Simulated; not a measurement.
# Nd2S2P2, r2SCAN: a self-consistent calculation at fixed positions

Program: an electronic-structure code (development build), plane waves with its own PAW datasets. The cell is a known structure type with other elements put in, at an estimated volume. It was generated, and needn't be a real material.

## Input

Lengths are in Å, energies in eV and positions fractional. Keys for the starting density, mixing and convergence are left out.

```yaml
crystal:
  lattice:
    - [2.162474, 3.745511, 0.0]
    - [-2.162474, 3.745511, 0.0]
    - [0.0, 0.0, 7.86943]
  atoms:
    - { symbol: Nd, position: [0.0, 0.0, 0.5] }
    - { symbol: Nd, position: [0.0, 0.0, 0.0] }
    - { symbol: S, position: [0.6667, 0.6666, 0.75] }
    - { symbol: S, position: [0.3334, 0.3333, 0.25] }
    - { symbol: P, position: [0.3333, 0.3334, 0.75] }
    - { symbol: P, position: [0.6666, 0.6667, 0.25] }
kpoints:
  mp_grid: { grid: [5, 5, 3], shift: [0.0, 0.0, 0.0] }
magnetization:
  spin_polarized: false
scf:
  occupations: { method: fermi_dirac }
  lower_state_search: standard
hamiltonian:
  pseudopotentials: { kind: paw }
  xc: r2scan
basis:
  ecutwfc: 500
```

## Result

- Free energy: -18020.8934 eV per cell, -3003.4822 eV per atom (its zero depends on the PAW datasets)
- Energy extrapolated to zero smearing: -18020.5744 eV per cell
- Valence electrons: 50
- k-points at the start of the run: 18
- Spin: not polarised

Electrons near each atom are the smooth valence density's integral over a sphere (radii in Å: Nd 1.40, S 1.32, P 1.39). The spheres may overlap, only waves up to 11 Å⁻¹ are summed, and the values aren't ionic charges.

| Atom | Electrons |
|---|---|
| Nd 1 | 11.46 |
| Nd 2 | 11.46 |
| S 3 | 5.36 |
| S 4 | 5.36 |
| P 5 | 4.49 |
| P 6 | 4.49 |

Long-wave Fourier components of the smooth valence density, as its integral over the cell times exp(-iG·r), in electrons:

| h k l | d, Å | Re | Im |
|---|---|---|---|
| 0 0 2 | 3.935 | 4.30 | 0.00 |
| 0 1 0 | 3.745 | 10.4 | 0.00 |
| 1 0 0 | 3.745 | 10.4 | 0.00 |
| 1 1 0 | 3.745 | 10.4 | 0.00 |
| 0 1 1 | 3.382 | -1.50 | 0.00 |
| 0 1 -1 | 3.382 | 1.50 | 0.00 |
| 1 0 1 | 3.382 | -1.50 | 0.00 |
| 1 0 -1 | 3.382 | 1.50 | 0.00 |
| 1 1 1 | 3.382 | 1.50 | 0.00 |
| 1 1 -1 | 3.382 | -1.50 | 0.00 |
| 0 1 2 | 2.713 | 14.9 | 0.00 |
| 0 1 -2 | 2.713 | 14.9 | 0.00 |
| 1 0 2 | 2.713 | 14.9 | 0.00 |
| 1 0 -2 | 2.713 | 14.9 | 0.00 |

This state isn't known to be the ground state.
